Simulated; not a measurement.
# Mo4Li4Se8, PBE: a self-consistent calculation at fixed positions

Program: an electronic-structure code (development build), plane waves with its own PAW datasets. The cell is a known structure type with other elements put in, then strained and with its atoms displaced. It was generated, and needn't be a real material.

## Input

Lengths are in Å, energies in eV and positions fractional. Keys for the starting density, mixing and convergence are left out.

```yaml
crystal:
  lattice:
    - [3.93452, 5.795104, 0.015817]
    - [-3.247709, 5.729854, -0.000579]
    - [0.121542, 0.253848, 6.484273]
  atoms:
    - { symbol: Mo, position: [0.502378, 0.22506, 0.51476] }
    - { symbol: Mo, position: [0.493324, 0.764597, 0.482843] }
    - { symbol: Li, position: [0.035799, 0.715553, 0.01726] }
    - { symbol: Li, position: [0.975882, 0.279472, 0.993135] }
    - { symbol: Mo, position: [0.921241, 0.812162, 0.488591] }
    - { symbol: Mo, position: [0.090051, 0.195134, 0.5007] }
    - { symbol: Se, position: [0.105702, 0.432413, 0.756038] }
    - { symbol: Se, position: [0.897371, 0.565672, 0.24639] }
    - { symbol: Se, position: [0.668023, 0.892626, 0.780868] }
    - { symbol: Se, position: [0.335089, 0.106071, 0.21835] }
    - { symbol: Se, position: [0.129085, 0.873787, 0.774071] }
    - { symbol: Se, position: [0.861746, 0.112444, 0.227235] }
    - { symbol: Se, position: [0.700459, 0.366763, 0.741383] }
    - { symbol: Se, position: [0.298019, 0.621216, 0.255843] }
    - { symbol: Li, position: [0.53292, 0.197834, 0.010883] }
    - { symbol: Li, position: [0.463711, 0.805543, 0.990044] }
kpoints:
  mp_grid: { grid: [3, 3, 3], shift: [0.0, 0.0, 0.0] }
magnetization:
  spin_polarized: false
scf:
  occupations: { method: fermi_dirac }
  lower_state_search: "off"
hamiltonian:
  pseudopotentials: { kind: paw }
  xc: pbe
basis:
  ecutwfc: 420
```

## Result

- Free energy: -64401.0831 eV per cell, -4025.0677 eV per atom (its zero depends on the PAW datasets)
- Energy extrapolated to zero smearing: -64401.0266 eV per cell
- Valence electrons: 196
- k-points at the start of the run: 14
- Spin: not polarised

Electrons near each atom are the smooth valence density's integral over a sphere (radii in Å: Mo 1.40, Li 1.40, Se 1.40). The spheres may overlap, only waves up to 11 Å⁻¹ are summed, and the values aren't ionic charges.

| Atom | Electrons |
|---|---|
| Mo 1 | 12.50 |
| Mo 2 | 12.43 |
| Li 3 | 3.78 |
| Li 4 | 3.58 |
| Mo 5 | 12.81 |
| Mo 6 | 12.77 |
| Se 7 | 15.30 |
| Se 8 | 15.30 |
| Se 9 | 15.35 |
| Se 10 | 15.43 |
| Se 11 | 15.20 |
| Se 12 | 15.23 |
| Se 13 | 15.13 |
| Se 14 | 15.17 |
| Li 15 | 3.26 |
| Li 16 | 3.20 |

Long-wave Fourier components of the smooth valence density, as its integral over the cell times exp(-iG·r), in electrons:

| h k l | d, Å | Re | Im |
|---|---|---|---|
| 0 0 1 | 6.484 | -28.5 | -1.19 |
| 1 0 0 | 6.276 | 15.7 | -0.87 |
| 0 1 0 | 5.905 | 9.34 | -0.05 |
| 1 1 0 | 5.755 | -7.13 | 3.49 |
| 1 0 1 | 4.598 | -7.92 | 0.23 |
| 1 0 -1 | 4.426 | 15.5 | 0.46 |
| 1 1 1 | 4.392 | -0.11 | 0.99 |
| 0 1 1 | 4.377 | -3.86 | 0.15 |
| 0 1 -1 | 4.354 | -1.24 | 0.61 |
| 1 1 -1 | 4.221 | 3.98 | -0.41 |
| 1 -1 0 | 3.582 | -12.3 | 0.41 |
| 2 1 0 | 3.482 | -3.23 | 2.86 |
| 1 2 0 | 3.291 | -3.50 | 3.08 |
| 0 0 2 | 3.242 | -48.2 | 1.13 |

This state isn't known to be the ground state.
